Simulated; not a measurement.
# Sr2Mg2F8, r2SCAN: a self-consistent calculation at fixed positions

Program: an electronic-structure code (development build), plane waves with its own PAW datasets. The cell is strained, with displaced atoms. It was generated, and needn't be a real material.

## Input

Lengths are in Å, energies in eV and positions fractional. Keys for the starting density, mixing and convergence are left out.

```yaml
crystal:
  lattice:
    - [3.807548, -0.02883, -0.007349]
    - [1.95682, -7.101237, 0.061614]
    - [0.010524, 0.050814, -5.438703]
  atoms:
    - { symbol: Sr, position: [0.340396, 0.31188, 0.937819] }
    - { symbol: Sr, position: [0.657656, 0.690485, 0.452104] }
    - { symbol: Mg, position: [0.894863, 0.168187, 0.414176] }
    - { symbol: Mg, position: [0.038908, 0.860299, 0.909241] }
    - { symbol: F, position: [0.846717, 0.319744, 0.674248] }
    - { symbol: F, position: [0.118287, 0.672821, 0.209374] }
    - { symbol: F, position: [0.034219, 0.931838, 0.569727] }
    - { symbol: F, position: [0.982565, 0.055533, 0.069488] }
    - { symbol: F, position: [0.811437, 0.404573, 0.196071] }
    - { symbol: F, position: [0.157227, 0.601033, 0.70299] }
    - { symbol: F, position: [0.464933, 0.164029, 0.374891] }
    - { symbol: F, position: [0.583522, 0.836523, 0.891706] }
kpoints:
  mp_grid: { grid: [5, 3, 4], shift: [0.5, 0.5, 0.0] }
magnetization:
  spin_polarized: false
scf:
  occupations: { method: methfessel_paxton, width: 0.2416 }
  lower_state_search: "off"
hamiltonian:
  pseudopotentials: { kind: paw }
  xc: r2scan
basis:
  ecutwfc: 500
```

## Result

- Free energy: -17463.8815 eV per cell, -1455.3235 eV per atom (its zero depends on the PAW datasets)
- Energy extrapolated to zero smearing: -17463.8815 eV per cell
- Valence electrons: 96
- k-points at the start of the run: 31
- Spin: not polarised

Electrons near each atom are the smooth valence density's integral over a sphere (radii in Å: Sr 1.40, Mg 1.40, F 0.96). The spheres may overlap, only waves up to 11 Å⁻¹ are summed, and the values aren't ionic charges.

| Atom | Electrons |
|---|---|
| Sr 1 | 8.07 |
| Sr 2 | 8.17 |
| Mg 3 | 11.22 |
| Mg 4 | 11.19 |
| F 5 | 6.84 |
| F 6 | 6.80 |
| F 7 | 6.83 |
| F 8 | 6.88 |
| F 9 | 6.79 |
| F 10 | 6.80 |
| F 11 | 6.85 |
| F 12 | 6.82 |

Long-wave Fourier components of the smooth valence density, as its integral over the cell times exp(-iG·r), in electrons:

| h k l | d, Å | Re | Im |
|---|---|---|---|
| 0 1 0 | 7.085 | 6.42 | -0.26 |
| 0 0 1 | 5.438 | -1.01 | -0.13 |
| 0 1 -1 | 4.353 | 10.3 | 4.65 |
| 0 1 1 | 4.276 | -7.07 | 6.16 |
| 1 1 0 | 3.691 | 15.2 | 3.69 |
| 1 0 0 | 3.663 | 21.6 | 5.36 |
| 0 2 0 | 3.543 | -13.7 | 1.26 |
| 1 1 -1 | 3.055 | 1.29 | 6.69 |
| 1 1 1 | 3.053 | -6.22 | 5.52 |
| 1 0 1 | 3.050 | 6.37 | -6.73 |
| 1 0 -1 | 3.026 | -4.88 | -9.21 |
| 0 2 -1 | 2.994 | 21.0 | 17.1 |
| 1 2 0 | 2.986 | 2.15 | -2.24 |
| 0 2 1 | 2.943 | -13.4 | 17.8 |

This state isn't known to be the ground state.
